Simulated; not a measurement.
# Sc2Sb4S8Cl2, a composed functional: a self-consistent calculation at fixed positions

Program: an electronic-structure code (development build), plane waves with its own PAW datasets. The cell is a known structure type with other elements put in, at an estimated volume. It was generated, and needn't be a real material.

## Input

Lengths are in Å, energies in eV and positions fractional. Keys for the starting density, mixing and convergence are left out.

```yaml
crystal:
  lattice:
    - [0.0, 3.811302, 0.0]
    - [9.833496, -1.905651, 0.0]
    - [-4.54287, 1.905651, -10.055822]
  atoms:
    - { symbol: Sc, position: [0.16236, 0.88522, 0.5605] }
    - { symbol: Sc, position: [0.83764, 0.11478, 0.4395] }
    - { symbol: Sb, position: [0.45245, 0.68286, 0.77796] }
    - { symbol: Sb, position: [0.54755, 0.31714, 0.22204] }
    - { symbol: Sb, position: [0.79851, 0.69173, 0.09471] }
    - { symbol: Sb, position: [0.20149, 0.30827, 0.90529] }
    - { symbol: S, position: [0.18214, 0.49788, 0.1336] }
    - { symbol: S, position: [0.81786, 0.50212, 0.8664] }
    - { symbol: S, position: [0.40261, 0.82457, 0.01935] }
    - { symbol: S, position: [0.59739, 0.17543, 0.98065] }
    - { symbol: S, position: [0.03729, 0.85728, 0.7827] }
    - { symbol: S, position: [0.96271, 0.14272, 0.2173] }
    - { symbol: Cl, position: [0.60543, 0.68056, 0.4697] }
    - { symbol: Cl, position: [0.39457, 0.31944, 0.5303] }
    - { symbol: S, position: [0.28816, 0.92494, 0.34862] }
    - { symbol: S, position: [0.71184, 0.07506, 0.65138] }
kpoints:
  mp_grid: { grid: [5, 2, 2], shift: [0.0, 0.5, 0.5] }
magnetization:
  spin_polarized: false
scf:
  occupations: { method: cold, width: 0.0893 }
  lower_state_search: "off"
hamiltonian:
  pseudopotentials: { kind: paw }
  xc: { exchange: r2scan, correlation: pbe }
basis:
  ecutwfc: 500
```

## Result

- Free energy: -39707.4641 eV per cell, -2481.7165 eV per atom (its zero depends on the PAW datasets)
- Energy extrapolated to zero smearing: -39707.4641 eV per cell
- Valence electrons: 144
- k-points at the start of the run: 10
- Spin: not polarised

Electrons near each atom are the smooth valence density's integral over a sphere (radii in Å: Sc 1.40, Sb 1.40, S 1.32, Cl 1.28). The spheres may overlap, only waves up to 11 Å⁻¹ are summed, and the values aren't ionic charges.

| Atom | Electrons |
|---|---|
| Sc 1 | 9.45 |
| Sc 2 | 9.45 |
| Sb 3 | 12.94 |
| Sb 4 | 12.94 |
| Sb 5 | 12.92 |
| Sb 6 | 12.92 |
| S 7 | 5.38 |
| S 8 | 5.38 |
| S 9 | 5.38 |
| S 10 | 5.38 |
| S 11 | 5.39 |
| S 12 | 5.39 |
| Cl 13 | 6.26 |
| Cl 14 | 6.26 |
| S 15 | 5.43 |
| S 16 | 5.43 |

Long-wave Fourier components of the smooth valence density, as its integral over the cell times exp(-iG·r), in electrons:

| h k l | d, Å | Re | Im |
|---|---|---|---|
| 0 0 1 | 10.056 | 10.5 | 0.00 |
| 0 1 0 | 8.961 | -0.92 | 0.00 |
| 0 1 -1 | 8.703 | -9.23 | 0.00 |
| 0 1 1 | 5.636 | -37.0 | 0.00 |
| 0 1 -2 | 5.444 | -4.23 | 0.00 |
| 0 0 2 | 5.028 | 5.66 | 0.00 |
| 0 2 -1 | 4.913 | -14.3 | 0.00 |
| 0 2 0 | 4.481 | -29.6 | 0.00 |
| 0 2 -2 | 4.351 | -0.12 | 0.00 |
| 0 1 2 | 3.772 | 18.5 | 0.00 |
| 1 -1 1 | 3.723 | -10.6 | 0.00 |
| 1 0 0 | 3.723 | -10.6 | 0.00 |
| 0 1 -3 | 3.675 | -21.1 | 0.00 |
| 1 0 1 | 3.611 | 13.4 | 0.00 |

This state isn't known to be the ground state.
